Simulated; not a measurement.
# CdK4P2Cu, PBE: a self-consistent calculation at fixed positions

Program: an electronic-structure code (development build), plane waves with its own PAW datasets. The cell is a crystal's, with a point defect. It was generated, and needn't be a real material.

## Input

Lengths are in Å, energies in eV and positions fractional. Keys for the starting density, mixing and convergence are left out.

```yaml
crystal:
  lattice:
    - [3.258929, 5.627223, -0.052847]
    - [-3.200123, 5.593271, 0.04109]
    - [-3.368454, 1.842355, 10.411243]
  atoms:
    - { symbol: Cd, position: [0.988482, 0.006773, 0.001085] }
    - { symbol: K, position: [0.382384, 0.231178, 0.172534] }
    - { symbol: K, position: [0.616561, 0.784531, 0.830731] }
    - { symbol: P, position: [0.086198, 0.824147, 0.267983] }
    - { symbol: P, position: [0.906337, 0.187819, 0.740706] }
    - { symbol: K, position: [0.209009, 0.583992, 0.616] }
    - { symbol: K, position: [0.783071, 0.416969, 0.370684] }
    - { symbol: Cu, position: [0.479061, 0.976865, 0.499906] }
kpoints:
  mp_grid: { grid: [3, 4, 2], shift: [0.5, 0.0, 0.5] }
magnetization:
  spin_polarized: false
scf:
  occupations: { method: fermi_dirac }
  lower_state_search: "off"
hamiltonian:
  pseudopotentials: { kind: paw }
  xc: pbe
basis:
  ecutwfc: 420
```

## Result

- Free energy: -22540.9677 eV per cell, -2817.6210 eV per atom (its zero depends on the PAW datasets)
- Energy extrapolated to zero smearing: -22540.8777 eV per cell
- Valence electrons: 85
- k-points at the start of the run: 12
- Spin: not polarised

Electrons near each atom are the smooth valence density's integral over a sphere (radii in Å: Cd 1.40, K 1.40, P 1.39, Cu 1.40). The spheres may overlap, only waves up to 11 Å⁻¹ are summed, and the values aren't ionic charges.

| Atom | Electrons |
|---|---|
| Cd 1 | 18.62 |
| K 2 | 7.78 |
| K 3 | 7.78 |
| P 4 | 4.03 |
| P 5 | 4.03 |
| K 6 | 7.78 |
| K 7 | 7.79 |
| Cu 8 | 18.06 |

Long-wave Fourier components of the smooth valence density, as its integral over the cell times exp(-iG·r), in electrons:

| h k l | d, Å | Re | Im |
|---|---|---|---|
| 0 0 1 | 10.363 | -4.28 | -0.70 |
| 1 1 0 | 5.523 | 0.16 | -3.74 |
| 1 0 0 | 5.507 | -0.56 | -0.84 |
| 0 1 1 | 5.507 | -0.34 | -3.04 |
| 1 0 -1 | 5.331 | 29.6 | 4.09 |
| 1 1 1 | 5.274 | 27.8 | 4.08 |
| 0 1 0 | 5.205 | 27.8 | 1.58 |
| 0 0 2 | 5.181 | 19.6 | 0.41 |
| 0 1 2 | 4.580 | 23.6 | 3.24 |
| 1 1 -1 | 4.553 | 22.5 | 5.46 |
| 1 0 1 | 4.500 | 23.4 | 3.84 |
| 1 0 -2 | 4.225 | 18.7 | -1.66 |
| 1 1 2 | 4.161 | 18.7 | -3.39 |
| 0 1 -1 | 4.101 | 18.1 | -3.88 |

This state isn't known to be the ground state.
